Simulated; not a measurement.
# Si2As, r2SCAN: a self-consistent calculation at fixed positions

Program: an electronic-structure code (development build), plane waves with its own PAW datasets. The cell is a known structure type with other elements put in, at an estimated volume. It was generated, and needn't be a real material.

## Input

Lengths are in Å, energies in eV and positions fractional. Keys for the starting density, mixing and convergence are left out.

```yaml
crystal:
  lattice:
    - [3.643818, 0.0, 0.0]
    - [-1.821909, 3.155643, 0.0]
    - [0.0, 0.0, 3.944239]
  atoms:
    - { symbol: Si, position: [0.3333, 0.6667, 0.5] }
    - { symbol: Si, position: [0.6666, 0.3333, 0.5] }
    - { symbol: As, position: [0.0, 0.0, 0.0] }
kpoints:
  mp_grid: { grid: [6, 6, 5], shift: [0.0, 0.0, 0.0] }
magnetization:
  spin_polarized: false
scf:
  occupations: { method: gaussian, width: 0.0318 }
  lower_state_search: "off"
hamiltonian:
  pseudopotentials: { kind: paw }
  xc: r2scan
basis:
  ecutwfc: 500
```

## Result

- Free energy: -6139.5532 eV per cell, -2046.5177 eV per atom (its zero depends on the PAW datasets)
- Energy extrapolated to zero smearing: -6139.5529 eV per cell
- Valence electrons: 23
- k-points at the start of the run: 39
- Spin: not polarised

Electrons near each atom are the smooth valence density's integral over a sphere (radii in Å: Si 1.40, As 1.40). The spheres may overlap, only waves up to 11 Å⁻¹ are summed, and the values aren't ionic charges.

| Atom | Electrons |
|---|---|
| Si 1 | 4.11 |
| Si 2 | 4.11 |
| As 3 | 14.02 |

Long-wave Fourier components of the smooth valence density, as its integral over the cell times exp(-iG·r), in electrons:

| h k l | d, Å | Re | Im |
|---|---|---|---|
| 0 0 1 | 3.944 | 7.81 | 0.00 |
| 0 1 0 | 3.156 | 9.11 | 0.00 |
| 1 0 0 | 3.156 | 9.11 | 0.00 |
| 1 -1 0 | 3.156 | 9.11 | 0.00 |
| 0 1 1 | 2.464 | 9.23 | 0.00 |
| 0 1 -1 | 2.464 | 9.23 | 0.00 |
| 1 0 1 | 2.464 | 9.23 | 0.00 |
| 1 0 -1 | 2.464 | 9.23 | 0.00 |
| 1 -1 1 | 2.464 | 9.23 | 0.00 |
| 1 -1 -1 | 2.464 | 9.23 | 0.00 |
| 0 0 2 | 1.972 | 7.31 | 0.00 |
| 1 1 0 | 1.822 | 6.01 | 0.00 |
| 1 -2 0 | 1.822 | 6.01 | 0.00 |
| 2 -1 0 | 1.822 | 6.01 | 0.00 |

This state isn't known to be the ground state.
